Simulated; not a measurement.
# SrB6, RPBE: a self-consistent calculation at fixed positions

Program: an electronic-structure code (development build), plane waves with its own PAW datasets. The cell matches entry 5910016 of the Crystallography Open Database, at 1.045 times its volume per atom.

## Input

Lengths are in Å, energies in eV and positions fractional. Keys for the starting density, mixing and convergence are left out.

```yaml
crystal:
  lattice:
    - [4.251341, 0.0, 0.0]
    - [0.0, 4.251341, 0.0]
    - [0.0, 0.0, 4.251341]
  atoms:
    - { symbol: Sr, position: [0.0, 0.0, 0.0] }
    - { symbol: B, position: [0.5, 0.5, 0.207] }
    - { symbol: B, position: [0.5, 0.5, 0.793] }
    - { symbol: B, position: [0.207, 0.5, 0.5] }
    - { symbol: B, position: [0.793, 0.5, 0.5] }
    - { symbol: B, position: [0.5, 0.207, 0.5] }
    - { symbol: B, position: [0.5, 0.793, 0.5] }
kpoints:
  mp_grid: { grid: [4, 4, 4], shift: [0.5, 0.5, 0.5] }
magnetization:
  spin_polarized: false
scf:
  occupations: { method: fermi_dirac }
  lower_state_search: "off"
hamiltonian:
  pseudopotentials: { kind: paw }
  xc: rpbe
basis:
  ecutwfc: 420
```

## Result

- Free energy: -4496.1837 eV per cell, -642.3120 eV per atom (its zero depends on the PAW datasets)
- Energy extrapolated to zero smearing: -4496.1837 eV per cell
- Valence electrons: 28
- k-points at the start of the run: 4
- Spin: not polarised

Electrons near each atom are the smooth valence density's integral over a sphere (radii in Å: Sr 1.40, B 1.15). The spheres may overlap, only waves up to 11 Å⁻¹ are summed, and the values aren't ionic charges.

| Atom | Electrons |
|---|---|
| Sr 1 | 8.01 |
| B 2 | 3.47 |
| B 3 | 3.47 |
| B 4 | 3.47 |
| B 5 | 3.47 |
| B 6 | 3.47 |
| B 7 | 3.47 |

Long-wave Fourier components of the smooth valence density, as its integral over the cell times exp(-iG·r), in electrons:

| h k l | d, Å | Re | Im |
|---|---|---|---|
| 0 0 1 | 4.251 | -0.82 | 0.00 |
| 0 1 0 | 4.251 | -0.82 | 0.00 |
| 1 0 0 | 4.251 | -0.82 | 0.00 |
| 0 1 1 | 3.006 | 5.93 | 0.00 |
| 0 1 -1 | 3.006 | 5.93 | 0.00 |
| 1 0 1 | 3.006 | 5.93 | 0.00 |
| 1 0 -1 | 3.006 | 5.93 | 0.00 |
| 1 1 0 | 3.006 | 5.93 | 0.00 |
| 1 -1 0 | 3.006 | 5.93 | 0.00 |
| 1 1 1 | 2.454 | 5.16 | 0.00 |
| 1 1 -1 | 2.454 | 5.16 | 0.00 |
| 1 -1 1 | 2.454 | 5.16 | 0.00 |
| 1 -1 -1 | 2.454 | 5.16 | 0.00 |
| 0 0 2 | 2.126 | 4.10 | 0.00 |

This state isn't known to be the ground state.
